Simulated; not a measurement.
# TbRhIn5, PBE: a self-consistent calculation at fixed positions

Program: an electronic-structure code (development build), plane waves with its own PAW datasets. The cell is strained, with displaced atoms. It was generated, and needn't be a real material.

## Input

Lengths are in Å, energies in eV and positions fractional. Keys for the starting density, mixing and convergence are left out.

```yaml
crystal:
  lattice:
    - [4.685008, 0.006229, -0.003024]
    - [0.006229, 4.591203, -0.153347]
    - [-0.00489, -0.247922, 7.624568]
  atoms:
    - { symbol: Tb, position: [0.013138, 0.971593, 0.990286] }
    - { symbol: Rh, position: [0.96405, 0.0141, 0.516627] }
    - { symbol: In, position: [0.49034, 0.475513, 0.018949] }
    - { symbol: In, position: [0.005169, 0.481907, 0.299868] }
    - { symbol: In, position: [0.475484, 0.061004, 0.310992] }
    - { symbol: In, position: [0.978055, 0.50229, 0.674028] }
    - { symbol: In, position: [0.486312, 0.026418, 0.719154] }
kpoints:
  mp_grid: { grid: [4, 4, 3], shift: [0.0, 0.0, 0.5] }
magnetization:
  spin_polarized: false
scf:
  occupations: { method: fermi_dirac }
  lower_state_search: "off"
hamiltonian:
  pseudopotentials: { kind: paw }
  xc: pbe
basis:
  ecutwfc: 420
```

## Result

- Free energy: -44333.1846 eV per cell, -6333.3121 eV per atom (its zero depends on the PAW datasets)
- Energy extrapolated to zero smearing: -44332.7571 eV per cell
- Valence electrons: 101
- k-points at the start of the run: 26
- Spin: not polarised

Electrons near each atom are the smooth valence density's integral over a sphere (radii in Å: Tb 1.40, Rh 1.40, In 1.40). The spheres may overlap, only waves up to 11 Å⁻¹ are summed, and the values aren't ionic charges.

| Atom | Electrons |
|---|---|
| Tb 1 | 16.91 |
| Rh 2 | 16.36 |
| In 3 | 11.50 |
| In 4 | 11.53 |
| In 5 | 11.49 |
| In 6 | 11.62 |
| In 7 | 11.53 |

Long-wave Fourier components of the smooth valence density, as the integral over the cell of the density times exp(-iG·r), in electrons:

| h k l | d, Å | Re | Im |
|---|---|---|---|
| 0 0 1 | 7.612 | -2.41 | 1.21 |
| 1 0 0 | 4.685 | 18.6 | -0.08 |
| 0 1 0 | 4.584 | 17.8 | -6.47 |
| 0 1 -1 | 4.046 | -3.22 | -0.79 |
| 1 0 -1 | 3.992 | -7.63 | -6.53 |
| 1 0 1 | 3.988 | -12.1 | -2.40 |
| 0 1 1 | 3.817 | -9.04 | 8.70 |
| 0 0 2 | 3.806 | 7.37 | -2.31 |
| 1 1 0 | 3.281 | -0.57 | 5.29 |
| 1 -1 0 | 3.272 | 0.02 | -6.62 |
| 1 1 -1 | 3.067 | 17.3 | 0.22 |
| 1 -1 1 | 3.058 | 18.4 | -4.95 |
| 0 1 -2 | 3.028 | 11.8 | -0.95 |
| 1 1 1 | 2.962 | 19.2 | 1.98 |

This state isn't known to be the ground state. Spin polarisation was switched off, and a magnetic state may lie much lower.
